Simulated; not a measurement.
# Ge2S2La, PBE: a self-consistent calculation at fixed positions

Program: an electronic-structure code (development build), plane waves with its own PAW datasets. The cell is a known structure type with other elements put in, at an estimated volume. It was generated, and needn't be a real material.

## Input

Lengths are in Å, energies in eV and positions fractional. Keys for the starting density, mixing and convergence are left out.

```yaml
crystal:
  lattice:
    - [2.236055, 3.87296, 0.0]
    - [-2.236055, 3.87296, 0.0]
    - [0.0, 0.0, 7.298791]
  atoms:
    - { symbol: Ge, position: [0.3333, 0.3334, 0.27192] }
    - { symbol: Ge, position: [0.6667, 0.6666, 0.72808] }
    - { symbol: S, position: [0.3333, 0.3334, 0.6387] }
    - { symbol: S, position: [0.6667, 0.6666, 0.3613] }
    - { symbol: La, position: [0.0, 0.0, 0.0] }
kpoints:
  mp_grid: { grid: [5, 5, 3], shift: [0.0, 0.0, 0.5] }
magnetization:
  spin_polarized: false
scf:
  occupations: { method: fermi_dirac, width: 0.0497 }
  lower_state_search: "off"
hamiltonian:
  pseudopotentials: { kind: paw }
  xc: pbe
basis:
  ecutwfc: 420
```

## Result

- Free energy: -16644.9973 eV per cell, -3328.9995 eV per atom (its zero depends on the PAW datasets)
- Energy extrapolated to zero smearing: -16644.9774 eV per cell
- Valence electrons: 51
- k-points at the start of the run: 24
- Spin: not polarised

Electrons near each atom are the smooth valence density's integral over a sphere (radii in Å: Ge 1.40, S 1.32, La 1.40). The spheres may overlap, only waves up to 11 Å⁻¹ are summed, and the values aren't ionic charges.

| Atom | Electrons |
|---|---|
| Ge 1 | 12.68 |
| Ge 2 | 12.68 |
| S 3 | 5.16 |
| S 4 | 5.16 |
| La 5 | 8.18 |

Long-wave Fourier components of the smooth valence density, as its integral over the cell times exp(-iG·r), in electrons:

| h k l | d, Å | Re | Im |
|---|---|---|---|
| 0 0 1 | 7.299 | -1.34 | 0.00 |
| 0 1 0 | 3.873 | -8.94 | 0.00 |
| 1 0 0 | 3.873 | -8.93 | 0.00 |
| 1 1 0 | 3.873 | -8.93 | 0.00 |
| 0 0 2 | 3.649 | -16.3 | 0.00 |
| 0 1 1 | 3.421 | -5.27 | 0.00 |
| 0 1 -1 | 3.421 | 21.7 | 0.00 |
| 1 0 1 | 3.421 | -5.28 | 0.00 |
| 1 0 -1 | 3.421 | 21.7 | 0.00 |
| 1 1 1 | 3.421 | 21.7 | 0.00 |
| 1 1 -1 | 3.421 | -5.28 | 0.00 |
| 0 1 2 | 2.656 | 12.8 | 0.00 |
| 0 1 -2 | 2.656 | 11.6 | 0.00 |
| 1 0 2 | 2.656 | 12.8 | 0.00 |

This state isn't known to be the ground state.
